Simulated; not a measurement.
# Rh3BPr, PBE: a self-consistent calculation at fixed positions

Program: an electronic-structure code (development build), plane waves with its own PAW datasets. The cell is a known structure type with other elements put in, then strained and with its atoms displaced. It was generated, and needn't be a real material.

## Input

Lengths are in Å, energies in eV and positions fractional. Keys for the starting density, mixing and convergence are left out.

```yaml
crystal:
  lattice:
    - [4.091953, 0.001319, 0.003483]
    - [0.001319, 4.110179, -0.007434]
    - [0.003483, -0.007434, 4.128699]
  atoms:
    - { symbol: Rh, position: [0.010851, 0.511113, 0.490165] }
    - { symbol: Rh, position: [0.519114, 0.007077, 0.50736] }
    - { symbol: Rh, position: [0.494317, 0.51674, 0.991418] }
    - { symbol: B, position: [0.511155, 0.489563, 0.491654] }
    - { symbol: Pr, position: [0.993136, 0.995494, 0.017351] }
kpoints:
  mp_grid: { grid: [5, 5, 4], shift: [0.5, 0.5, 0.5] }
magnetization:
  spin_polarized: false
scf:
  occupations: { method: fermi_dirac }
  lower_state_search: "off"
hamiltonian:
  pseudopotentials: { kind: paw }
  xc: pbe
basis:
  ecutwfc: 420
```

## Result

- Free energy: -26301.9339 eV per cell, -5260.3868 eV per atom (its zero depends on the PAW datasets)
- Energy extrapolated to zero smearing: -26301.7334 eV per cell
- Valence electrons: 67
- k-points at the start of the run: 50
- Spin: not polarised

Electrons near each atom are the smooth valence density's integral over a sphere (radii in Å: Rh 1.40, B 1.15, Pr 1.40). The spheres may overlap, only waves up to 11 Å⁻¹ are summed, and the values aren't ionic charges.

| Atom | Electrons |
|---|---|
| Rh 1 | 16.67 |
| Rh 2 | 16.67 |
| Rh 3 | 16.65 |
| B 4 | 3.63 |
| Pr 5 | 10.69 |

Long-wave Fourier components of the smooth valence density, as the integral over the cell of the density times exp(-iG·r), in electrons:

| h k l | d, Å | Re | Im |
|---|---|---|---|
| 0 0 1 | 4.129 | -7.10 | -0.49 |
| 0 1 0 | 4.110 | -6.98 | 1.81 |
| 1 0 0 | 4.092 | -7.00 | 0.70 |
| 0 1 -1 | 2.918 | -3.86 | 1.05 |
| 1 0 1 | 2.909 | -3.97 | -2.98 |
| 0 1 1 | 2.908 | -3.82 | 1.15 |
| 1 0 -1 | 2.904 | -3.87 | 1.43 |
| 1 1 0 | 2.901 | -3.65 | 2.83 |
| 1 -1 0 | 2.899 | -3.94 | 2.12 |
| 1 -1 1 | 2.377 | 27.8 | 0.89 |
| 1 1 -1 | 2.375 | 27.7 | -3.04 |
| 1 1 1 | 2.372 | 27.8 | -2.73 |
| 1 -1 -1 | 2.368 | 27.9 | 0.59 |
| 0 0 2 | 2.064 | 23.9 | 0.49 |

This state isn't known to be the ground state. Spin polarisation was switched off, and a magnetic state may lie much lower.
